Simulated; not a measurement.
# Cs2PtCl6, PBE: a self-consistent calculation at fixed positions

Program: an electronic-structure code (development build), plane waves with its own PAW datasets. The cell is strained, with displaced atoms. It was generated, and needn't be a real material.

## Input

Lengths are in Å, energies in eV and positions fractional. Keys for the starting density, mixing and convergence are left out.

```yaml
crystal:
  lattice:
    - [0.002706, 5.111512, 5.115126]
    - [5.117862, -0.000757, 5.118588]
    - [5.119803, 5.116915, -0.002698]
  atoms:
    - { symbol: Cs, position: [0.255603, 0.252609, 0.243607] }
    - { symbol: Cs, position: [0.748456, 0.745579, 0.754007] }
    - { symbol: Pt, position: [0.987888, 0.001475, 0.001972] }
    - { symbol: Cl, position: [0.749505, 0.254465, 0.247808] }
    - { symbol: Cl, position: [0.238202, 0.750666, 0.241961] }
    - { symbol: Cl, position: [0.220743, 0.772134, 0.755691] }
    - { symbol: Cl, position: [0.762743, 0.230062, 0.754144] }
    - { symbol: Cl, position: [0.254147, 0.223654, 0.765468] }
    - { symbol: Cl, position: [0.754764, 0.759268, 0.244525] }
kpoints:
  mp_grid: { grid: [3, 3, 3], shift: [0.5, 0.0, 0.0] }
magnetization:
  spin_polarized: false
scf:
  occupations: { method: fermi_dirac }
  lower_state_search: "off"
hamiltonian:
  pseudopotentials: { kind: paw }
  xc: pbe
basis:
  ecutwfc: 420
```

## Result

- Free energy: -30352.3385 eV per cell, -3372.4821 eV per atom (its zero depends on the PAW datasets)
- Energy extrapolated to zero smearing: -30352.3376 eV per cell
- Valence electrons: 78
- k-points at the start of the run: 14
- Spin: not polarised

Electrons near each atom are the smooth valence density's integral over a sphere (radii in Å: Cs 1.40, Pt 1.40, Cl 1.28). The spheres may overlap, only waves up to 11 Å⁻¹ are summed, and the values aren't ionic charges.

| Atom | Electrons |
|---|---|
| Cs 1 | 6.69 |
| Cs 2 | 6.69 |
| Pt 3 | 16.70 |
| Cl 4 | 6.12 |
| Cl 5 | 6.14 |
| Cl 6 | 6.15 |
| Cl 7 | 6.16 |
| Cl 8 | 6.14 |
| Cl 9 | 6.16 |

Long-wave Fourier components of the smooth valence density, as the integral over the cell of the density times exp(-iG·r), in electrons:

| h k l | d, Å | Re | Im |
|---|---|---|---|
| 0 0 1 | 5.912 | 17.4 | -0.23 |
| 0 1 0 | 5.909 | 17.9 | -0.09 |
| 1 1 1 | 5.908 | 16.6 | 0.83 |
| 1 0 0 | 5.904 | 17.1 | 1.26 |
| 1 1 0 | 5.118 | 13.9 | 1.53 |
| 0 1 1 | 5.117 | 13.9 | 1.63 |
| 1 0 1 | 5.115 | 13.8 | 1.16 |
| 0 1 -1 | 3.620 | 11.9 | -1.75 |
| 1 1 2 | 3.619 | 11.7 | -0.34 |
| 1 2 1 | 3.619 | 11.8 | 2.07 |
| 1 0 -1 | 3.619 | 11.8 | -0.14 |
| 1 -1 0 | 3.616 | 11.9 | -0.77 |
| 2 1 1 | 3.616 | 11.6 | 2.02 |
| 1 1 -1 | 3.087 | 9.76 | 0.81 |

This state isn't known to be the ground state.
